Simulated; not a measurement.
# ScMn4H8, BLYP: a self-consistent calculation at fixed positions

Program: an electronic-structure code (development build), plane waves with its own PAW datasets. The cell is a known structure type with other elements put in, at an estimated volume. It was generated, and needn't be a real material.

## Input

Lengths are in Å, energies in eV and positions fractional. Keys for the starting density, mixing and convergence are left out.

```yaml
crystal:
  lattice:
    - [0.0, 0.0, 4.481492]
    - [3.882945, -3.882945, 2.240746]
    - [3.882945, 3.882945, -2.240746]
  atoms:
    - { symbol: Sc, position: [0.0, 0.0, 0.0] }
    - { symbol: Mn, position: [0.5, 0.0, 0.5] }
    - { symbol: Mn, position: [0.5, 0.5, 0.0] }
    - { symbol: Mn, position: [0.0, 0.0, 0.5] }
    - { symbol: Mn, position: [0.0, 0.5, 0.0] }
    - { symbol: H, position: [0.5, 0.781, 0.781] }
    - { symbol: H, position: [0.281, 0.219, 0.781] }
    - { symbol: H, position: [0.5, 0.219, 0.219] }
    - { symbol: H, position: [0.719, 0.781, 0.219] }
    - { symbol: H, position: [0.0, 0.3378, 0.3378] }
    - { symbol: H, position: [0.3378, 0.6622, 0.3378] }
    - { symbol: H, position: [0.0, 0.6622, 0.6622] }
    - { symbol: H, position: [0.6622, 0.3378, 0.6622] }
kpoints:
  mp_grid: { grid: [5, 4, 4], shift: [0.5, 0.5, 0.5] }
magnetization:
  spin_polarized: false
scf:
  occupations: { method: fermi_dirac }
  lower_state_search: "off"
hamiltonian:
  pseudopotentials: { kind: paw }
  xc: blyp
basis:
  ecutwfc: 420
```

## Result

- Free energy: -17882.5588 eV per cell, -1375.5814 eV per atom (its zero depends on the PAW datasets)
- Energy extrapolated to zero smearing: -17882.2623 eV per cell
- Valence electrons: 79
- k-points at the start of the run: 26
- Spin: not polarised

Electrons near each atom are the smooth valence density's integral over a sphere (radii in Å: Sc 1.40, Mn 1.40, H 0.66). The spheres may overlap, only waves up to 11 Å⁻¹ are summed, and the values aren't ionic charges.

| Atom | Electrons |
|---|---|
| Sc 1 | 9.38 |
| Mn 2 | 14.48 |
| Mn 3 | 14.48 |
| Mn 4 | 14.48 |
| Mn 5 | 14.48 |
| H 6 | 0.55 |
| H 7 | 0.55 |
| H 8 | 0.55 |
| H 9 | 0.55 |
| H 10 | 0.54 |
| H 11 | 0.54 |
| H 12 | 0.54 |
| H 13 | 0.54 |

Long-wave Fourier components of the smooth valence density, as its integral over the cell times exp(-iG·r), in electrons:

| h k l | d, Å | Re | Im |
|---|---|---|---|
| 0 0 1 | 5.491 | 7.72 | 0.00 |
| 0 1 0 | 5.491 | 7.72 | 0.00 |
| 0 1 1 | 3.883 | -38.9 | 0.00 |
| 0 1 -1 | 3.883 | -38.9 | 0.00 |
| 1 0 0 | 3.882 | 6.50 | 0.00 |
| 1 0 -1 | 3.882 | 6.50 | 0.00 |
| 1 1 0 | 3.882 | 6.50 | 0.00 |
| 1 1 -1 | 3.882 | 6.50 | 0.00 |
| 0 0 2 | 2.746 | 41.7 | 0.00 |
| 0 2 0 | 2.746 | 41.7 | 0.00 |
| 1 0 1 | 2.745 | 5.50 | 0.00 |
| 1 0 -2 | 2.745 | 5.50 | 0.00 |
| 1 1 1 | 2.745 | 5.50 | 0.00 |
| 1 1 -2 | 2.745 | 5.50 | 0.00 |

This state isn't known to be the ground state.
